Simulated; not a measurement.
# Ca2K2C2O6, a composed functional: a self-consistent calculation at fixed positions

Program: an electronic-structure code (development build), plane waves with its own PAW datasets. The cell is a known structure type with other elements put in, at an estimated volume. It was generated, and needn't be a real material.

## Input

Lengths are in Å, energies in eV and positions fractional. Keys for the starting density, mixing and convergence are left out.

```yaml
crystal:
  lattice:
    - [5.212411, 0.0, 0.0]
    - [-2.606206, 4.514082, 0.0]
    - [0.0, 0.0, 12.606854]
  atoms:
    - { symbol: Ca, position: [0.3333, 0.6667, 0.305] }
    - { symbol: Ca, position: [0.6666, 0.3333, 0.805] }
    - { symbol: K, position: [0.3333, 0.6667, 0.0] }
    - { symbol: K, position: [0.6666, 0.3333, 0.5] }
    - { symbol: C, position: [0.0, 0.0, 0.422] }
    - { symbol: C, position: [0.0, 0.0, 0.922] }
    - { symbol: O, position: [0.137, 0.863, 0.425] }
    - { symbol: O, position: [0.274, 0.137, 0.925] }
    - { symbol: O, position: [0.137, 0.274, 0.425] }
    - { symbol: O, position: [0.863, 0.137, 0.925] }
    - { symbol: O, position: [0.726, 0.863, 0.425] }
    - { symbol: O, position: [0.863, 0.726, 0.925] }
kpoints:
  mp_grid: { grid: [4, 4, 2], shift: [0.0, 0.0, 0.5] }
magnetization:
  spin_polarized: false
scf:
  occupations: { method: fermi_dirac }
  lower_state_search: "off"
hamiltonian:
  pseudopotentials: { kind: paw }
  xc:
    exchange: { pbe: { weight: 1.0, kappa: 0.521, mu: 0.2449 } }
    correlation: { pbe: { weight: 1.0, beta: 0.0786 } }
basis:
  ecutwfc: 420
```

## Result

- Free energy: -10615.3934 eV per cell, -884.6161 eV per atom (its zero depends on the PAW datasets)
- Energy extrapolated to zero smearing: -10615.3585 eV per cell
- Valence electrons: 82
- k-points at the start of the run: 10
- Spin: not polarised

Electrons near each atom are the smooth valence density's integral over a sphere (radii in Å: Ca 1.40, K 1.40, C 1.06, O 0.95). The spheres may overlap, only waves up to 11 Å⁻¹ are summed, and the values aren't ionic charges.

| Atom | Electrons |
|---|---|
| Ca 1 | 8.39 |
| Ca 2 | 8.39 |
| K 3 | 7.86 |
| K 4 | 7.86 |
| C 5 | 6.61 |
| C 6 | 6.61 |
| O 7 | 6.04 |
| O 8 | 6.04 |
| O 9 | 6.04 |
| O 10 | 6.04 |
| O 11 | 6.04 |
| O 12 | 6.04 |

Long-wave Fourier components of the smooth valence density, as its integral over the cell times exp(-iG·r), in electrons:

| h k l | d, Å | Re | Im |
|---|---|---|---|
| 0 0 2 | 6.303 | 26.5 | 43.9 |
| 0 1 0 | 4.514 | 4.10 | 0.00 |
| 1 0 0 | 4.514 | 4.09 | 0.00 |
| 1 -1 0 | 4.514 | 4.09 | 0.00 |
| 0 1 1 | 4.250 | 13.9 | 1.97 |
| 0 1 -1 | 4.250 | -13.9 | 1.97 |
| 1 0 1 | 4.250 | -13.9 | -1.97 |
| 1 0 -1 | 4.250 | 13.9 | -1.96 |
| 1 -1 1 | 4.250 | 13.9 | 1.97 |
| 1 -1 -1 | 4.250 | -13.9 | 1.96 |
| 0 1 2 | 3.670 | 8.42 | 9.21 |
| 0 1 -2 | 3.670 | 8.42 | -9.21 |
| 1 0 2 | 3.670 | 8.42 | 9.21 |
| 1 0 -2 | 3.670 | 8.42 | -9.21 |

This state isn't known to be the ground state.
